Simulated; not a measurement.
# B4Hg4La2, a composed functional: a self-consistent calculation at fixed positions

Program: an electronic-structure code (development build), plane waves with its own PAW datasets. The cell is a known structure type with other elements put in, at an estimated volume. It was generated, and needn't be a real material.

## Input

Lengths are in Å, energies in eV and positions fractional. Keys for the starting density, mixing and convergence are left out.

```yaml
crystal:
  lattice:
    - [0.0, 4.224781, 0.0]
    - [4.31716, 0.0, 0.0]
    - [2.15858, 2.112391, -10.721049]
  atoms:
    - { symbol: B, position: [0.606, 0.356, 0.288] }
    - { symbol: B, position: [0.394, 0.644, 0.712] }
    - { symbol: Hg, position: [0.9629, 0.7129, 0.5742] }
    - { symbol: Hg, position: [0.0371, 0.2871, 0.4258] }
    - { symbol: Hg, position: [0.4619, 0.2119, 0.5762] }
    - { symbol: Hg, position: [0.5381, 0.7881, 0.4238] }
    - { symbol: La, position: [0.165, 0.915, 0.17] }
    - { symbol: La, position: [0.835, 0.085, 0.83] }
    - { symbol: B, position: [0.716, 0.466, 0.068] }
    - { symbol: B, position: [0.284, 0.534, 0.932] }
kpoints:
  mp_grid: { grid: [4, 4, 2], shift: [0.0, 0.5, 0.5] }
magnetization:
  spin_polarized: false
scf:
  occupations: { method: gaussian, width: 0.0838 }
  lower_state_search: "off"
hamiltonian:
  pseudopotentials: { kind: paw }
  xc:
    exchange: { pbe: { weight: 1.0, kappa: 1.049, mu: 0.1763 } }
    correlation: pbe
basis:
  ecutwfc: 420
```

## Result

- Free energy: -68015.4433 eV per cell, -6801.5443 eV per atom (its zero depends on the PAW datasets)
- Energy extrapolated to zero smearing: -68015.4383 eV per cell
- Valence electrons: 114
- k-points at the start of the run: 16
- Spin: not polarised

Electrons near each atom are the smooth valence density's integral over a sphere (radii in Å: B 1.15, Hg 1.40, La 1.40). The spheres may overlap, only waves up to 11 Å⁻¹ are summed, and the values aren't ionic charges.

| Atom | Electrons |
|---|---|
| B 1 | 2.29 |
| B 2 | 2.29 |
| Hg 3 | 18.91 |
| Hg 4 | 18.91 |
| Hg 5 | 18.90 |
| Hg 6 | 18.90 |
| La 7 | 8.09 |
| La 8 | 8.09 |
| B 9 | 2.14 |
| B 10 | 2.14 |

Long-wave Fourier components of the smooth valence density, as its integral over the cell times exp(-iG·r), in electrons:

| h k l | d, Å | Re | Im |
|---|---|---|---|
| 0 0 1 | 10.721 | -54.8 | 0.00 |
| 0 0 2 | 5.361 | 30.6 | 0.00 |
| 0 1 0 | 4.232 | 4.65 | 0.00 |
| 0 1 1 | 4.232 | 4.65 | 0.00 |
| 1 0 0 | 4.145 | 2.30 | 0.00 |
| 1 0 1 | 4.145 | -2.30 | 0.00 |
| 0 1 2 | 3.695 | -0.34 | 0.00 |
| 0 1 -1 | 3.695 | -0.34 | 0.00 |
| 1 0 -1 | 3.637 | 6.55 | 0.00 |
| 1 0 2 | 3.637 | -6.57 | 0.00 |
| 0 0 3 | 3.574 | -15.7 | 0.00 |
| 0 1 3 | 3.042 | -7.64 | 0.00 |
| 0 1 -2 | 3.042 | -7.64 | 0.00 |
| 1 0 3 | 3.010 | -4.57 | 0.00 |

This state isn't known to be the ground state.
